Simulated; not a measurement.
# ClAg2, PBE: a self-consistent calculation at fixed positions

Program: an electronic-structure code (development build), plane waves with its own PAW datasets. The cell is a known structure type with other elements put in, at an estimated volume. It was generated, and needn't be a real material.

## Input

Lengths are in Å, energies in eV and positions fractional. Keys for the starting density, mixing and convergence are left out.

```yaml
crystal:
  lattice:
    - [2.312453, 4.005283, 0.0]
    - [-2.312453, 4.005283, 0.0]
    - [0.0, 0.0, 6.648363]
  atoms:
    - { symbol: Cl, position: [0.0, 0.0, 0.0] }
    - { symbol: Ag, position: [0.3333, 0.3334, 0.5] }
    - { symbol: Ag, position: [0.6666, 0.6667, 0.5] }
kpoints:
  mp_grid: { grid: [5, 5, 3], shift: [0.0, 0.0, 0.0] }
magnetization:
  spin_polarized: false
scf:
  occupations: { method: fermi_dirac }
  lower_state_search: "off"
hamiltonian:
  pseudopotentials: { kind: paw }
  xc: pbe
basis:
  ecutwfc: 420
```

## Result

- Free energy: -16258.2016 eV per cell, -5419.4005 eV per atom (its zero depends on the PAW datasets)
- Energy extrapolated to zero smearing: -16258.1334 eV per cell
- Valence electrons: 45
- k-points at the start of the run: 18
- Spin: not polarised

Electrons near each atom are the smooth valence density's integral over a sphere (radii in Å: Cl 1.28, Ag 1.40). The spheres may overlap, only waves up to 11 Å⁻¹ are summed, and the values aren't ionic charges.

| Atom | Electrons |
|---|---|
| Cl 1 | 5.98 |
| Ag 2 | 17.89 |
| Ag 3 | 17.89 |

Long-wave Fourier components of the smooth valence density, as its integral over the cell times exp(-iG·r), in electrons:

| h k l | d, Å | Re | Im |
|---|---|---|---|
| 0 0 1 | 6.648 | -28.1 | 0.00 |
| 0 1 0 | 4.005 | -10.1 | 0.00 |
| 1 0 0 | 4.005 | -10.1 | 0.00 |
| 1 1 0 | 4.005 | -10.1 | 0.00 |
| 0 1 1 | 3.431 | 17.9 | 0.00 |
| 0 1 -1 | 3.431 | 17.9 | 0.00 |
| 1 0 1 | 3.431 | 17.9 | 0.00 |
| 1 0 -1 | 3.431 | 17.9 | 0.00 |
| 1 1 1 | 3.431 | 17.9 | 0.00 |
| 1 1 -1 | 3.431 | 17.9 | 0.00 |
| 0 0 2 | 3.324 | 31.1 | 0.00 |
| 0 1 2 | 2.558 | -8.58 | 0.00 |
| 0 1 -2 | 2.558 | -8.58 | 0.00 |
| 1 0 2 | 2.558 | -8.58 | 0.00 |

This state isn't known to be the ground state.
